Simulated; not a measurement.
# C2Cl2O4Pb2, a composed functional: a self-consistent calculation at fixed positions

Program: an electronic-structure code (development build), plane waves with its own PAW datasets. The cell is a slab in vacuum. It was generated, and needn't be a real material.

## Input

Lengths are in Å, energies in eV and positions fractional. Keys for the starting density, mixing and convergence are left out.

```yaml
crystal:
  lattice:
    - [4.114453, 0.0, 0.0]
    - [0.524671, 10.034359, 0.0]
    - [0.0, 0.0, 12.151595]
  atoms:
    - { symbol: C, position: [0.341644, 0.398005, 0.19223] }
    - { symbol: C, position: [0.644606, 0.445646, 0.111166] }
    - { symbol: Cl, position: [0.24829, 0.790395, 0.194496] }
    - { symbol: Cl, position: [0.727215, 0.072067, 0.107917] }
    - { symbol: O, position: [0.286518, 0.475221, 0.281097] }
    - { symbol: O, position: [0.207843, 0.312917, 0.162882] }
    - { symbol: O, position: [0.683692, 0.374624, 0.020333] }
    - { symbol: O, position: [0.795588, 0.541959, 0.13232] }
    - { symbol: Pb, position: [0.706543, 0.613023, 0.305043] }
    - { symbol: Pb, position: [0.200559, 0.076155, 0.284473] }
kpoints:
  mp_grid: { grid: [5, 2, 1], shift: [0.0, 0.0, 0.0] }
magnetization:
  spin_polarized: false
scf:
  occupations: { method: cold, width: 0.0171 }
  lower_state_search: "off"
hamiltonian:
  pseudopotentials: { kind: paw }
  xc: { exchange: r2scan, correlation: pbe }
basis:
  ecutwfc: 500
```

## Result

- Free energy: -28780.6146 eV per cell, -2878.0615 eV per atom (its zero depends on the PAW datasets)
- Energy extrapolated to zero smearing: -28780.6146 eV per cell
- Valence electrons: 74
- k-points at the start of the run: 6
- Spin: not polarised

Electrons near each atom are the smooth valence density's integral over a sphere (radii in Å: C 1.06, Cl 1.28, O 0.95, Pb 1.40). The spheres may overlap, only waves up to 11 Å⁻¹ are summed, and the values aren't ionic charges.

| Atom | Electrons |
|---|---|
| C 1 | 5.95 |
| C 2 | 5.48 |
| Cl 3 | 6.17 |
| Cl 4 | 6.08 |
| O 5 | 5.91 |
| O 6 | 6.22 |
| O 7 | 5.81 |
| O 8 | 6.08 |
| Pb 9 | 11.86 |
| Pb 10 | 11.66 |

Long-wave Fourier components of the smooth valence density, as its integral over the cell times exp(-iG·r), in electrons:

| h k l | d, Å | Re | Im |
|---|---|---|---|
| 0 0 1 | 12.152 | 16.8 | -57.8 |
| 0 1 0 | 10.034 | -15.4 | -6.44 |
| 0 1 1 | 7.737 | -6.97 | 1.00 |
| 0 1 -1 | 7.737 | -4.22 | -19.1 |
| 0 0 2 | 6.076 | -27.3 | -12.9 |
| 0 1 2 | 5.197 | -5.81 | -2.01 |
| 0 1 -2 | 5.197 | 8.96 | -8.70 |
| 0 2 0 | 5.017 | 15.4 | -7.52 |
| 0 2 1 | 4.637 | -9.18 | -1.67 |
| 0 2 -1 | 4.637 | 11.7 | 22.9 |
| 1 0 0 | 4.109 | -3.96 | -0.40 |
| 0 0 3 | 4.051 | 2.34 | 8.32 |
| 1 0 1 | 3.892 | -9.49 | 9.63 |
| 1 0 -1 | 3.892 | 5.09 | 6.47 |

This state isn't known to be the ground state.
